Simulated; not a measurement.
# Pt8Cr2Re2, PBE: a self-consistent calculation at fixed positions

Program: an electronic-structure code (development build), plane waves with its own PAW datasets. The cell is a known structure type with other elements put in, at an estimated volume. It was generated, and needn't be a real material.

## Input

Lengths are in Å, energies in eV and positions fractional. Keys for the starting density, mixing and convergence are left out.

```yaml
crystal:
  lattice:
    - [5.43284, 3.310916, 0.0]
    - [5.43284, -3.310916, 0.0]
    - [0.186157, 0.0, -5.357487]
  atoms:
    - { symbol: Pt, position: [0.1249, 0.1249, 0.218] }
    - { symbol: Pt, position: [0.8751, 0.8751, 0.782] }
    - { symbol: Cr, position: [0.253, 0.253, 0.495] }
    - { symbol: Cr, position: [0.747, 0.747, 0.505] }
    - { symbol: Pt, position: [0.3786, 0.918, 0.7067] }
    - { symbol: Pt, position: [0.082, 0.6214, 0.2933] }
    - { symbol: Pt, position: [0.6214, 0.082, 0.2933] }
    - { symbol: Pt, position: [0.918, 0.3786, 0.7067] }
    - { symbol: Pt, position: [0.4104, 0.4104, 0.755] }
    - { symbol: Pt, position: [0.5896, 0.5896, 0.245] }
    - { symbol: Re, position: [0.7737, 0.2263, 0.0] }
    - { symbol: Re, position: [0.2263, 0.7737, 0.0] }
kpoints:
  mp_grid: { grid: [3, 3, 4], shift: [0.5, 0.5, 0.5] }
magnetization:
  spin_polarized: false
scf:
  occupations: { method: fermi_dirac }
  lower_state_search: "off"
hamiltonian:
  pseudopotentials: { kind: paw }
  xc: pbe
basis:
  ecutwfc: 420
```

## Result

- Free energy: -128657.6042 eV per cell, -10721.4670 eV per atom (its zero depends on the PAW datasets)
- Energy extrapolated to zero smearing: -128657.4170 eV per cell
- Valence electrons: 202
- k-points at the start of the run: 12
- Spin: not polarised

Electrons near each atom are the smooth valence density's integral over a sphere (radii in Å: Pt 1.40, Cr 1.40, Re 1.40). The spheres may overlap, only waves up to 11 Å⁻¹ are summed, and the values aren't ionic charges.

| Atom | Electrons |
|---|---|
| Pt 1 | 17.58 |
| Pt 2 | 17.58 |
| Cr 3 | 15.54 |
| Cr 4 | 15.54 |
| Pt 5 | 17.51 |
| Pt 6 | 17.51 |
| Pt 7 | 17.51 |
| Pt 8 | 17.51 |
| Pt 9 | 17.22 |
| Pt 10 | 17.22 |
| Re 11 | 14.85 |
| Re 12 | 14.85 |

Long-wave Fourier components of the smooth valence density, as its integral over the cell times exp(-iG·r), in electrons:

| h k l | d, Å | Re | Im |
|---|---|---|---|
| 0 1 0 | 5.654 | 3.49 | 0.00 |
| 1 0 0 | 5.654 | 3.49 | 0.00 |
| 1 1 0 | 5.430 | -4.30 | 0.00 |
| 0 0 1 | 5.357 | -9.17 | 0.00 |
| 0 1 1 | 3.924 | 5.59 | 0.00 |
| 1 0 1 | 3.924 | 5.59 | 0.00 |
| 1 1 1 | 3.881 | 45.4 | 0.00 |
| 0 1 -1 | 3.854 | 5.16 | 0.00 |
| 1 0 -1 | 3.854 | 5.16 | 0.00 |
| 1 1 -1 | 3.749 | 46.3 | 0.00 |
| 1 -1 0 | 3.311 | 4.21 | 0.00 |
| 1 2 0 | 3.176 | -14.9 | 0.00 |
| 2 1 0 | 3.176 | -14.9 | 0.00 |
| 0 2 0 | 2.827 | -12.4 | 0.00 |

This state isn't known to be the ground state.
